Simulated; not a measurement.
# Cs3GaF6, LDA: a self-consistent calculation at fixed positions

Program: an electronic-structure code (development build), plane waves with its own PAW datasets. The cell is strained, with displaced atoms. It was generated, and needn't be a real material.

## Input

Lengths are in Å, energies in eV and positions fractional. Keys for the starting density, mixing and convergence are left out.

```yaml
crystal:
  lattice:
    - [0.116296, 4.541747, 4.829484]
    - [4.68195, 0.091109, 4.854671]
    - [4.58311, 4.468095, 0.189948]
  atoms:
    - { symbol: Cs, position: [0.741092, 0.723447, 0.7454] }
    - { symbol: Cs, position: [0.24076, 0.256363, 0.229081] }
    - { symbol: Cs, position: [0.003878, 0.999588, 0.983374] }
    - { symbol: Ga, position: [0.544417, 0.479885, 0.487989] }
    - { symbol: F, position: [0.303339, 0.727068, 0.719335] }
    - { symbol: F, position: [0.67491, 0.352173, 0.679688] }
    - { symbol: F, position: [0.71238, 0.309622, 0.270541] }
    - { symbol: F, position: [0.328308, 0.704337, 0.249572] }
    - { symbol: F, position: [0.702227, 0.71914, 0.293345] }
    - { symbol: F, position: [0.293486, 0.284646, 0.729637] }
kpoints:
  mp_grid: { grid: [4, 4, 4], shift: [0.0, 0.0, 0.0] }
magnetization:
  spin_polarized: false
scf:
  occupations: { method: cold, width: 0.0217 }
  lower_state_search: "off"
hamiltonian:
  pseudopotentials: { kind: paw }
  xc: lda
basis:
  ecutwfc: 420
```

## Result

- Free energy: -24992.7005 eV per cell, -2499.2700 eV per atom (its zero depends on the PAW datasets)
- Energy extrapolated to zero smearing: -24992.7005 eV per cell
- Valence electrons: 82
- k-points at the start of the run: 36
- Spin: not polarised

Electrons near each atom are the smooth valence density's integral over a sphere (radii in Å: Cs 1.40, Ga 1.40, F 0.96). The spheres may overlap, only waves up to 11 Å⁻¹ are summed, and the values aren't ionic charges.

| Atom | Electrons |
|---|---|
| Cs 1 | 6.68 |
| Cs 2 | 6.68 |
| Cs 3 | 6.77 |
| Ga 4 | 14.84 |
| F 5 | 6.68 |
| F 6 | 7.01 |
| F 7 | 6.73 |
| F 8 | 6.66 |
| F 9 | 6.70 |
| F 10 | 6.66 |

Long-wave Fourier components of the smooth valence density, as its integral over the cell times exp(-iG·r), in electrons:

| h k l | d, Å | Re | Im |
|---|---|---|---|
| 1 1 1 | 5.447 | -12.9 | 1.84 |
| 0 1 0 | 5.306 | -17.9 | 0.14 |
| 1 0 0 | 5.274 | -18.0 | 2.94 |
| 0 0 1 | 5.163 | -11.8 | -0.65 |
| 1 1 0 | 4.741 | 19.2 | -7.63 |
| 0 1 1 | 4.571 | 18.7 | 1.58 |
| 1 0 1 | 4.457 | 21.1 | -6.09 |
| 1 2 1 | 3.369 | 10.7 | 4.55 |
| 2 1 1 | 3.307 | 12.2 | -2.93 |
| 1 0 -1 | 3.217 | 9.25 | -6.35 |
| 1 1 2 | 3.195 | 9.52 | -0.62 |
| 0 1 -1 | 3.191 | 11.8 | 1.14 |
| 1 -1 0 | 3.187 | 13.6 | -5.17 |
| 2 2 1 | 2.901 | -2.68 | 2.19 |

This state isn't known to be the ground state.
